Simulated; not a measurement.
# Lu2Pd2, a composed functional: a self-consistent calculation at fixed positions

Program: an electronic-structure code (development build), plane waves with its own PAW datasets. The cell is a slab in vacuum. It was generated, and needn't be a real material.

## Input

Lengths are in Å, energies in eV and positions fractional. Keys for the starting density, mixing and convergence are left out.

```yaml
crystal:
  lattice:
    - [3.512398, 0.0, 0.0]
    - [0.002047, -3.534784, 0.0]
    - [0.0, 0.0, 22.25340662]
  atoms:
    - { symbol: Lu, position: [0.064148, 0.985543, 0.38196399] }
    - { symbol: Lu, position: [0.957399, 0.016814, 0.53825425] }
    - { symbol: Pd, position: [0.509549, 0.581776, 0.45443603] }
    - { symbol: Pd, position: [0.5014, 0.597246, 0.61803601] }
kpoints:
  mp_grid: { grid: [5, 5, 1], shift: [0.0, 0.5, 0.0] }
magnetization:
  spin_polarized: false
scf:
  occupations: { method: fermi_dirac, width: 0.0693 }
  lower_state_search: "off"
hamiltonian:
  pseudopotentials: { kind: paw }
  xc: { exchange: { b88: 0.34, slater: 0.66 }, correlation: lyp }
efield:
  axis: 3
  dipole_correction: true
basis:
  ecutwfc: 420
```

## Result

- Free energy: -42755.0605 eV per cell, -10688.7651 eV per atom (its zero depends on the PAW datasets)
- Energy extrapolated to zero smearing: -42755.0374 eV per cell
- Valence electrons: 86
- k-points at the start of the run: 13
- Spin: not polarised

Electrons near each atom are the smooth valence density's integral over a sphere (radii in Å: Lu 1.40, Pd 1.40). The spheres may overlap, only waves up to 11 Å⁻¹ are summed, and the values aren't ionic charges.

| Atom | Electrons |
|---|---|
| Lu 1 | 22.82 |
| Lu 2 | 22.80 |
| Pd 3 | 17.31 |
| Pd 4 | 17.05 |

Long-wave Fourier components of the smooth valence density, as its integral over the cell times exp(-iG·r), in electrons:

| h k l | d, Å | Re | Im |
|---|---|---|---|
| 0 0 1 | 22.253 | -72.6 | -3.80 |
| 0 0 2 | 11.127 | 39.7 | 4.95 |
| 0 0 3 | 7.418 | -4.13 | -2.51 |
| 0 0 4 | 5.563 | -18.0 | -2.45 |
| 0 0 5 | 4.451 | 20.4 | 7.73 |
| 0 0 6 | 3.709 | -8.27 | -11.1 |
| 0 1 0 | 3.535 | 15.0 | 13.7 |
| 1 0 0 | 3.512 | 8.98 | -1.43 |
| 0 1 1 | 3.491 | -14.5 | -23.0 |
| 0 1 -1 | 3.491 | -11.2 | 0.91 |
| 1 0 1 | 3.469 | -13.8 | -12.4 |
| 1 0 -1 | 3.469 | -2.03 | 11.9 |
| 0 1 2 | 3.369 | 8.83 | 18.4 |
| 0 1 -2 | 3.369 | 6.19 | -9.56 |

This state isn't known to be the ground state.
